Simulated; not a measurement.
# O6LiMnCs2, LDA: a self-consistent calculation at fixed positions

Program: an electronic-structure code (development build), plane waves with its own PAW datasets. The cell is a known structure type with other elements put in, at an estimated volume. It was generated, and needn't be a real material.

## Input

Lengths are in Å, energies in eV and positions fractional. Keys for the starting density, mixing and convergence are left out.

```yaml
crystal:
  lattice:
    - [0.0, 4.15127236, 4.15127236]
    - [4.15127236, 0.0, 4.15127236]
    - [4.15127236, 4.15127236, 0.0]
  atoms:
    - { symbol: O, position: [0.785, 0.215, 0.215] }
    - { symbol: O, position: [0.215, 0.785, 0.215] }
    - { symbol: O, position: [0.215, 0.785, 0.785] }
    - { symbol: O, position: [0.785, 0.215, 0.785] }
    - { symbol: O, position: [0.215, 0.215, 0.785] }
    - { symbol: O, position: [0.785, 0.785, 0.215] }
    - { symbol: Li, position: [0.5, 0.5, 0.5] }
    - { symbol: Mn, position: [0.0, 0.0, 0.0], spin: 4.5 }
    - { symbol: Cs, position: [0.25, 0.25, 0.25] }
    - { symbol: Cs, position: [0.75, 0.75, 0.75] }
kpoints:
  mp_grid: { grid: [4, 4, 4], shift: [0.0, 0.0, 0.0] }
magnetization:
  spin_polarized: true
scf:
  occupations: { method: fermi_dirac }
hamiltonian:
  pseudopotentials: { kind: paw }
  xc: lda
basis:
  ecutwfc: 420
```

## Result

- Free energy: -18379.4341 eV per cell, -1837.9434 eV per atom (its zero depends on the PAW datasets)
- Energy extrapolated to zero smearing: -18379.3087 eV per cell
- Valence electrons: 72
- k-points at the start of the run: 8
- Spin: collinear
- Total spin moment of the cell: about -2.0 μB

Electrons near each atom are the smooth valence density's integral over a sphere (radii in Å: O 0.95, Li 1.40, Mn 1.40, Cs 1.40). The spheres may overlap, only waves up to 11 Å⁻¹ are summed, and the values aren't ionic charges. The spin moments are the program's own, from other spheres that don't overlap.

| Atom | Electrons | Spin moment, μB |
|---|---|---|
| O 1 | 5.50 | -0.32 |
| O 2 | 5.50 | -0.32 |
| O 3 | 5.50 | -0.32 |
| O 4 | 5.50 | -0.32 |
| O 5 | 5.50 | -0.32 |
| O 6 | 5.50 | -0.32 |
| Li 7 | 2.52 | 0.00 |
| Mn 8 | 17.39 | 0.36 |
| Cs 9 | 6.70 | -0.04 |
| Cs 10 | 6.70 | -0.04 |

Long-wave Fourier components of the smooth valence density, as its integral over the cell times exp(-iG·r), in electrons:

| h k l | d, Å | Re | Im |
|---|---|---|---|
| 0 0 1 | 4.793 | 17.2 | 0.00 |
| 0 1 0 | 4.793 | 17.2 | 0.00 |
| 1 0 0 | 4.793 | 17.2 | 0.00 |
| 1 1 1 | 4.793 | 17.2 | 0.00 |
| 0 1 1 | 4.151 | 15.4 | 0.00 |
| 1 0 1 | 4.151 | 15.4 | 0.00 |
| 1 1 0 | 4.151 | 15.4 | 0.00 |
| 0 1 -1 | 2.935 | 10.4 | 0.00 |
| 1 0 -1 | 2.935 | 10.4 | 0.00 |
| 1 1 2 | 2.935 | 10.4 | 0.00 |
| 1 2 1 | 2.935 | 10.4 | 0.00 |
| 1 -1 0 | 2.935 | 10.4 | 0.00 |
| 2 1 1 | 2.935 | 10.4 | 0.00 |
| 0 1 2 | 2.503 | 5.95 | 0.00 |

This state isn't known to be the ground state.
